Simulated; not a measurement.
# SmCl2, PBE +U with spin-orbit coupling: a self-consistent calculation at fixed positions

Program: an electronic-structure code (development build), plane waves with its own PAW datasets. The cell is a known structure type with other elements put in, at an estimated volume. It was generated, and needn't be a real material.

## Input

Lengths are in Å, energies in eV and positions fractional. Keys for the starting density, mixing and convergence are left out.

```yaml
crystal:
  lattice:
    - [0.0, 3.46171536, 3.46171536]
    - [3.46171536, 0.0, 3.46171536]
    - [3.46171536, 3.46171536, 0.0]
  atoms:
    - { symbol: Sm, position: [0.0, 0.0, 0.0] }
    - { symbol: Cl, position: [0.25, 0.25, 0.25] }
    - { symbol: Cl, position: [0.75, 0.75, 0.75] }
kpoints:
  mp_grid: { grid: [5, 5, 5], shift: [0.0, 0.0, 0.0] }
magnetization:
  noncollinear: true
  spin_orbit: true
scf:
  occupations: { method: fermi_dirac }
hamiltonian:
  pseudopotentials: { kind: paw_fr }
  xc: pbe
  hubbard:
    projectors: all-electron-ortho-atomic
    sites: [{ species: Sm, l: f, u: 8.05, j: 0.45 }]
basis:
  ecutwfc: 420
```

## Result

- Free energy: -10416.4776 eV per cell, -3472.1592 eV per atom (its zero depends on the PAW datasets)
- Energy extrapolated to zero smearing: -10416.4776 eV per cell
- Valence electrons: 30
- k-points at the start of the run: 10
- Spin: spinor wavefunctions, with every site's spin moment under 0.01 μB

Electrons near each atom are the smooth valence density's integral over a sphere (radii in Å: Sm 1.40, Cl 1.28). The spheres may overlap, only waves up to 11 Å⁻¹ are summed, and the values aren't ionic charges.

| Atom | Electrons |
|---|---|
| Sm 1 | 13.74 |
| Cl 2 | 6.27 |
| Cl 3 | 6.27 |

Eigenvalues of the Hubbard occupation matrices (spin and orbital together):

- Sm 1 4f: 0.00 0.00 0.00 0.00 0.00 0.00 0.00 0.00 1.00 1.00 1.00 1.00 1.00 1.00

Long-wave Fourier components of the smooth valence density, as the integral over the cell of the density times exp(-iG·r), in electrons:

| h k l | d, Å | Re | Im |
|---|---|---|---|
| 0 0 1 | 3.997 | 11.0 | 0.00 |
| 0 1 0 | 3.997 | 11.0 | 0.00 |
| 1 0 0 | 3.997 | 11.0 | 0.00 |
| 1 1 1 | 3.997 | 11.0 | 0.00 |
| 0 1 1 | 3.462 | 1.47 | 0.00 |
| 1 0 1 | 3.462 | 1.47 | 0.00 |
| 1 1 0 | 3.462 | 1.47 | 0.00 |
| 0 1 -1 | 2.448 | 12.1 | 0.00 |
| 1 0 -1 | 2.448 | 12.1 | 0.00 |
| 1 1 2 | 2.448 | 12.1 | 0.00 |
| 1 2 1 | 2.448 | 12.1 | 0.00 |
| 1 -1 0 | 2.448 | 12.1 | 0.00 |
| 2 1 1 | 2.448 | 12.1 | 0.00 |
| 0 1 2 | 2.087 | 5.70 | 0.00 |

A later search on this cell and these settings reached a state 814 meV per atom lower, so the state above isn't the ground state. An open f shell has many self-consistent states, and a run often ends in a higher one.
